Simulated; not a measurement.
# KCa15O16, r2SCAN: a self-consistent calculation at fixed positions

Program: an electronic-structure code (development build), plane waves with its own PAW datasets. The cell is a crystal's, with a point defect. It was generated, and needn't be a real material.

## Input

Lengths are in Å, energies in eV and positions fractional. Keys for the starting density, mixing and convergence are left out.

```yaml
crystal:
  lattice:
    - [-4.85268171, 4.85268171, 4.85268171]
    - [4.85268171, -4.85268171, 4.85268171]
    - [4.85268171, 4.85268171, -4.85268171]
  atoms:
    - { symbol: K, position: [0.0, 0.0, 0.0] }
    - { symbol: Ca, position: [0.0, 0.25, 0.75] }
    - { symbol: Ca, position: [0.0, 0.5, 0.5] }
    - { symbol: Ca, position: [0.0, 0.75, 0.25] }
    - { symbol: Ca, position: [0.25, 0.0, 0.75] }
    - { symbol: Ca, position: [0.25, 0.25, 0.5] }
    - { symbol: Ca, position: [0.25, 0.5, 0.25] }
    - { symbol: Ca, position: [0.25, 0.75, 0.0] }
    - { symbol: Ca, position: [0.5, 0.0, 0.5] }
    - { symbol: Ca, position: [0.5, 0.25, 0.25] }
    - { symbol: Ca, position: [0.5, 0.5, 0.0] }
    - { symbol: Ca, position: [0.5, 0.75, 0.75] }
    - { symbol: Ca, position: [0.75, 0.0, 0.25] }
    - { symbol: Ca, position: [0.75, 0.25, 0.0] }
    - { symbol: Ca, position: [0.75, 0.5, 0.75] }
    - { symbol: Ca, position: [0.75, 0.75, 0.5] }
    - { symbol: O, position: [0.5, 0.5, 0.5] }
    - { symbol: O, position: [0.5, 0.75, 0.25] }
    - { symbol: O, position: [0.5, 0.0, 0.0] }
    - { symbol: O, position: [0.5, 0.25, 0.75] }
    - { symbol: O, position: [0.75, 0.5, 0.25] }
    - { symbol: O, position: [0.740907137, 0.740907137, 0.0], spin: 0.1667 }
    - { symbol: O, position: [0.740907137, 0.0, 0.740907137], spin: 0.1667 }
    - { symbol: O, position: [0.75, 0.25, 0.5] }
    - { symbol: O, position: [0.0, 0.5, 0.0] }
    - { symbol: O, position: [0.0, 0.740907137, 0.740907137], spin: 0.1667 }
    - { symbol: O, position: [0.0, 0.0, 0.5] }
    - { symbol: O, position: [0.0, 0.259092863, 0.259092863], spin: 0.1667 }
    - { symbol: O, position: [0.25, 0.5, 0.75] }
    - { symbol: O, position: [0.25, 0.75, 0.5] }
    - { symbol: O, position: [0.259092863, 0.0, 0.259092863], spin: 0.1667 }
    - { symbol: O, position: [0.259092863, 0.259092863, 0.0], spin: 0.1667 }
kpoints:
  mp_grid: { grid: [3, 3, 3], shift: [0.0, 0.0, 0.0] }
magnetization:
  spin_polarized: true
scf:
  occupations: { method: gaussian, width: 0.0449 }
hamiltonian:
  pseudopotentials: { kind: paw }
  xc: r2scan
basis:
  ecutwfc: 500
```

## Result

- Free energy: -38020.5046 eV per cell, -1188.1408 eV per atom (its zero depends on the PAW datasets)
- Energy extrapolated to zero smearing: -38020.5034 eV per cell
- Valence electrons: 255
- k-points at the start of the run: 4
- Spin: collinear

Electrons near each atom are the smooth valence density's integral over a sphere (radii in Å: K 1.40, Ca 1.40, O 0.95). The spheres may overlap, only waves up to 11 Å⁻¹ are summed, and the values aren't ionic charges. The spin moments are the program's own, from other spheres that don't overlap.

| Atom | Electrons | Spin moment, μB |
|---|---|---|
| K 1 | 8.07 | 0.01 |
| Ca 2 | 8.58 | 0.00 |
| Ca 3 | 8.64 | 0.00 |
| Ca 4 | 8.58 | 0.00 |
| Ca 5 | 8.58 | 0.00 |
| Ca 6 | 8.58 | 0.00 |
| Ca 7 | 8.58 | 0.00 |
| Ca 8 | 8.58 | 0.00 |
| Ca 9 | 8.64 | 0.00 |
| Ca 10 | 8.58 | 0.00 |
| Ca 11 | 8.64 | 0.00 |
| Ca 12 | 8.58 | 0.00 |
| Ca 13 | 8.58 | 0.00 |
| Ca 14 | 8.58 | 0.00 |
| Ca 15 | 8.58 | 0.00 |
| Ca 16 | 8.58 | 0.00 |
| O 17 | 5.68 | 0.00 |
| O 18 | 5.68 | 0.03 |
| O 19 | 5.68 | 0.00 |
| O 20 | 5.68 | 0.03 |
| O 21 | 5.68 | 0.03 |
| O 22 | 5.66 | 0.13 |
| O 23 | 5.66 | 0.13 |
| O 24 | 5.68 | 0.03 |
| O 25 | 5.68 | 0.00 |
| O 26 | 5.66 | 0.13 |
| O 27 | 5.68 | 0.00 |
| O 28 | 5.66 | 0.13 |
| O 29 | 5.68 | 0.03 |
| O 30 | 5.68 | 0.03 |
| O 31 | 5.66 | 0.13 |
| O 32 | 5.66 | 0.13 |

Long-wave Fourier components of the smooth valence density, as its integral over the cell times exp(-iG·r), in electrons:

| h k l | d, Å | Re | Im |
|---|---|---|---|
| 0 0 1 | 6.863 | -2.13 | 0.00 |
| 0 1 0 | 6.863 | -2.13 | 0.00 |
| 0 1 -1 | 6.863 | -2.13 | 0.00 |
| 1 0 0 | 6.863 | -2.13 | 0.00 |
| 1 0 -1 | 6.863 | -2.13 | 0.00 |
| 1 -1 0 | 6.863 | -2.13 | 0.00 |
| 1 1 -1 | 4.853 | -0.55 | 0.00 |
| 1 -1 1 | 4.853 | -0.55 | 0.00 |
| 1 -1 -1 | 4.853 | -0.55 | 0.00 |
| 0 1 1 | 3.962 | -1.74 | 0.00 |
| 0 1 -2 | 3.962 | -1.74 | 0.00 |
| 0 2 -1 | 3.962 | -1.74 | 0.00 |
| 1 0 1 | 3.962 | -1.74 | 0.00 |
| 1 0 -2 | 3.962 | -1.74 | 0.00 |

This state isn't known to be the ground state.
